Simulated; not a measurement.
# S8Pd2Mn4, a composed functional: a self-consistent calculation at fixed positions

Program: an electronic-structure code (development build), plane waves with its own PAW datasets. The cell is a known structure type with other elements put in, then strained and with its atoms displaced. It was generated, and needn't be a real material.

## Input

Lengths are in Å, energies in eV and positions fractional. Keys for the starting density, mixing and convergence are left out.

```yaml
crystal:
  lattice:
    - [-4.906148, -0.088763, 3.886412]
    - [5.002731, 0.001754, 4.010008]
    - [0.103775, 6.002594, 3.879961]
  atoms:
    - { symbol: S, position: [0.99265, 0.534673, 0.772719] }
    - { symbol: S, position: [0.306452, 0.761368, 0.244913] }
    - { symbol: S, position: [0.311025, 0.250224, 0.254316] }
    - { symbol: S, position: [0.488834, 0.550986, 0.75315] }
    - { symbol: Pd, position: [0.985687, 0.99015, 0.025979] }
    - { symbol: Pd, position: [0.763696, 0.260008, 0.500318] }
    - { symbol: Mn, position: [0.923858, 0.834329, 0.446309] }
    - { symbol: Mn, position: [0.287542, 0.382915, 0.563673] }
    - { symbol: Mn, position: [0.568989, 0.15273, 0.961595] }
    - { symbol: Mn, position: [0.132824, 0.548241, 0.040116] }
    - { symbol: S, position: [0.746647, 0.092898, 0.226682] }
    - { symbol: S, position: [0.338921, 0.982253, 0.775222] }
    - { symbol: S, position: [0.881376, 0.025204, 0.728965] }
    - { symbol: S, position: [0.765661, 0.593934, 0.272183] }
kpoints:
  mp_grid: { grid: [3, 3, 3], shift: [0.0, 0.0, 0.5] }
magnetization:
  spin_polarized: false
scf:
  occupations: { method: fermi_dirac, width: 0.0523 }
  lower_state_search: "off"
hamiltonian:
  pseudopotentials: { kind: paw }
  xc: { exchange: { rpw86: 0.87, slater: 0.13 }, correlation: pbe }
basis:
  ecutwfc: 420
```

## Result

- Free energy: -36874.1225 eV per cell, -2633.8659 eV per atom (its zero depends on the PAW datasets)
- Energy extrapolated to zero smearing: -36874.0092 eV per cell
- Valence electrons: 144
- k-points at the start of the run: 14
- Spin: not polarised

Electrons near each atom are the smooth valence density's integral over a sphere (radii in Å: S 1.32, Pd 1.40, Mn 1.40). The spheres may overlap, only waves up to 11 Å⁻¹ are summed, and the values aren't ionic charges.

| Atom | Electrons |
|---|---|
| S 1 | 5.19 |
| S 2 | 5.20 |
| S 3 | 5.13 |
| S 4 | 5.18 |
| Pd 5 | 17.73 |
| Pd 6 | 17.56 |
| Mn 7 | 14.21 |
| Mn 8 | 14.20 |
| Mn 9 | 14.33 |
| Mn 10 | 14.34 |
| S 11 | 5.52 |
| S 12 | 5.34 |
| S 13 | 5.45 |
| S 14 | 5.57 |

Long-wave Fourier components of the smooth valence density, as its integral over the cell times exp(-iG·r), in electrons:

| h k l | d, Å | Re | Im |
|---|---|---|---|
| 0 0 1 | 6.044 | 1.77 | -1.97 |
| 0 1 0 | 5.566 | 7.02 | -16.7 |
| 0 1 1 | 5.538 | 23.4 | 3.36 |
| 1 0 0 | 5.510 | 20.3 | 5.59 |
| 1 0 1 | 5.383 | 7.09 | -21.8 |
| 1 -1 0 | 4.953 | -1.51 | 1.10 |
| 1 1 1 | 3.946 | -0.93 | 3.18 |
| 1 -1 -1 | 3.866 | -10.1 | 1.27 |
| 1 -1 1 | 3.796 | -15.4 | -1.39 |
| 1 0 -1 | 3.408 | -2.20 | -2.44 |
| 0 1 -1 | 3.396 | 3.99 | 8.65 |
| 0 1 2 | 3.377 | -0.44 | -5.01 |
| 1 1 0 | 3.339 | 14.3 | 40.2 |
| 1 0 2 | 3.318 | 2.47 | 2.91 |

This state isn't known to be the ground state.
